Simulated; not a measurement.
# Cd2Sb2Ca, PBE: a self-consistent calculation at fixed positions

Program: an electronic-structure code (development build), plane waves with its own PAW datasets. The cell is strained, with displaced atoms. It was generated, and needn't be a real material.

## Input

Lengths are in Å, energies in eV and positions fractional. Keys for the starting density, mixing and convergence are left out.

```yaml
crystal:
  lattice:
    - [2.347367, 4.07853, -0.005889]
    - [-2.35946, 4.085512, -0.005818]
    - [-0.000117, -0.011045, 7.707085]
  atoms:
    - { symbol: Cd, position: [0.382261, 0.309466, 0.633832] }
    - { symbol: Cd, position: [0.675715, 0.633439, 0.418477] }
    - { symbol: Sb, position: [0.449731, 0.372746, 0.216468] }
    - { symbol: Sb, position: [0.673993, 0.682575, 0.76422] }
    - { symbol: Ca, position: [0.046912, 0.00057, 0.015514] }
kpoints:
  mp_grid: { grid: [5, 5, 3], shift: [0.0, 0.0, 0.0] }
magnetization:
  spin_polarized: false
scf:
  occupations: { method: fermi_dirac, width: 0.0383 }
  lower_state_search: "off"
hamiltonian:
  pseudopotentials: { kind: paw }
  xc: pbe
basis:
  ecutwfc: 420
```

## Result

- Free energy: -31295.9487 eV per cell, -6259.1897 eV per atom (its zero depends on the PAW datasets)
- Energy extrapolated to zero smearing: -31295.9480 eV per cell
- Valence electrons: 80
- k-points at the start of the run: 38
- Spin: not polarised

Electrons near each atom are the smooth valence density's integral over a sphere (radii in Å: Cd 1.40, Sb 1.40, Ca 1.40). The spheres may overlap, only waves up to 11 Å⁻¹ are summed, and the values aren't ionic charges.

| Atom | Electrons |
|---|---|
| Cd 1 | 18.70 |
| Cd 2 | 18.82 |
| Sb 3 | 13.27 |
| Sb 4 | 13.24 |
| Ca 5 | 8.43 |

Long-wave Fourier components of the smooth valence density, as its integral over the cell times exp(-iG·r), in electrons:

| h k l | d, Å | Re | Im |
|---|---|---|---|
| 0 0 1 | 7.707 | -15.8 | 4.05 |
| 0 1 0 | 4.083 | -21.7 | -0.84 |
| 1 1 0 | 4.082 | -6.76 | -0.66 |
| 1 0 0 | 4.072 | -27.8 | 7.82 |
| 0 0 2 | 3.853 | -7.46 | -5.98 |
| 1 1 -1 | 3.612 | 15.2 | 14.9 |
| 0 1 -1 | 3.610 | 17.5 | -4.10 |
| 0 1 1 | 3.606 | 16.2 | 1.86 |
| 1 1 1 | 3.603 | 14.3 | -10.5 |
| 1 0 -1 | 3.603 | 15.1 | -5.87 |
| 1 0 1 | 3.599 | 18.6 | -7.33 |
| 1 1 -2 | 2.806 | -21.3 | -6.61 |
| 0 1 -2 | 2.804 | 33.7 | 6.14 |
| 1 0 -2 | 2.801 | 35.0 | -5.60 |

This state isn't known to be the ground state.
